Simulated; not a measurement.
# Ta2O5, PBE: a self-consistent calculation at fixed positions

Program: an electronic-structure code (development build), plane waves with its own PAW datasets. The cell matches entry 2102124 of the Crystallography Open Database, at 1.000 times its volume per atom.

## Input

Lengths are in Å, energies in eV and positions fractional. Keys for the starting density, mixing and convergence are left out.

```yaml
crystal:
  lattice:
    - [2.6126, 2.34955, 0.0]
    - [2.6126, -2.34955, 0.0]
    - [1.82822, 0.0, -5.56057]
  atoms:
    - { symbol: Ta, position: [0.2172, 0.2172, 0.7304] }
    - { symbol: Ta, position: [0.7828, 0.7828, 0.2696] }
    - { symbol: O, position: [0.353, 0.025, 0.066] }
    - { symbol: O, position: [0.975, 0.647, 0.934] }
    - { symbol: O, position: [0.771, 0.409, 0.677] }
    - { symbol: O, position: [0.591, 0.229, 0.323] }
    - { symbol: O, position: [0.201, 0.799, 0.5] }
kpoints:
  mp_grid: { grid: [5, 5, 3], shift: [0.0, 0.0, 0.5] }
magnetization:
  spin_polarized: false
scf:
  occupations: { method: cold, width: 0.2757 }
  lower_state_search: "off"
hamiltonian:
  pseudopotentials: { kind: paw }
  xc: pbe
basis:
  ecutwfc: 420
```

## Result

- Free energy: -22702.4729 eV per cell, -3243.2104 eV per atom (its zero depends on the PAW datasets)
- Energy extrapolated to zero smearing: -22702.4729 eV per cell
- Valence electrons: 56
- k-points at the start of the run: 24
- Spin: not polarised

Electrons near each atom are the smooth valence density's integral over a sphere (radii in Å: Ta 1.40, O 0.95). The spheres may overlap, only waves up to 11 Å⁻¹ are summed, and the values aren't ionic charges.

| Atom | Electrons |
|---|---|
| Ta 1 | 12.03 |
| Ta 2 | 12.03 |
| O 3 | 5.76 |
| O 4 | 5.76 |
| O 5 | 6.01 |
| O 6 | 6.01 |
| O 7 | 5.81 |

Long-wave Fourier components of the smooth valence density, as its integral over the cell times exp(-iG·r), in electrons:

| h k l | d, Å | Re | Im |
|---|---|---|---|
| 0 0 1 | 5.561 | -2.67 | 0.00 |
| 0 1 0 | 3.413 | 2.89 | 0.33 |
| 1 0 0 | 3.413 | 2.89 | -0.33 |
| 0 1 1 | 3.235 | 11.1 | -5.64 |
| 1 0 1 | 3.235 | 11.1 | 5.64 |
| 0 0 2 | 2.780 | -6.49 | 0.00 |
| 0 1 -1 | 2.665 | -6.41 | 7.69 |
| 1 0 -1 | 2.665 | -6.41 | -7.69 |
| 1 1 1 | 2.587 | -1.24 | 0.00 |
| 1 1 0 | 2.482 | -7.55 | 0.00 |
| 0 1 2 | 2.425 | -1.94 | 7.56 |
| 1 0 2 | 2.425 | -1.94 | -7.56 |
| 1 -1 0 | 2.350 | -2.00 | -14.3 |
| 1 1 2 | 2.229 | -3.59 | 0.00 |

This state isn't known to be the ground state.
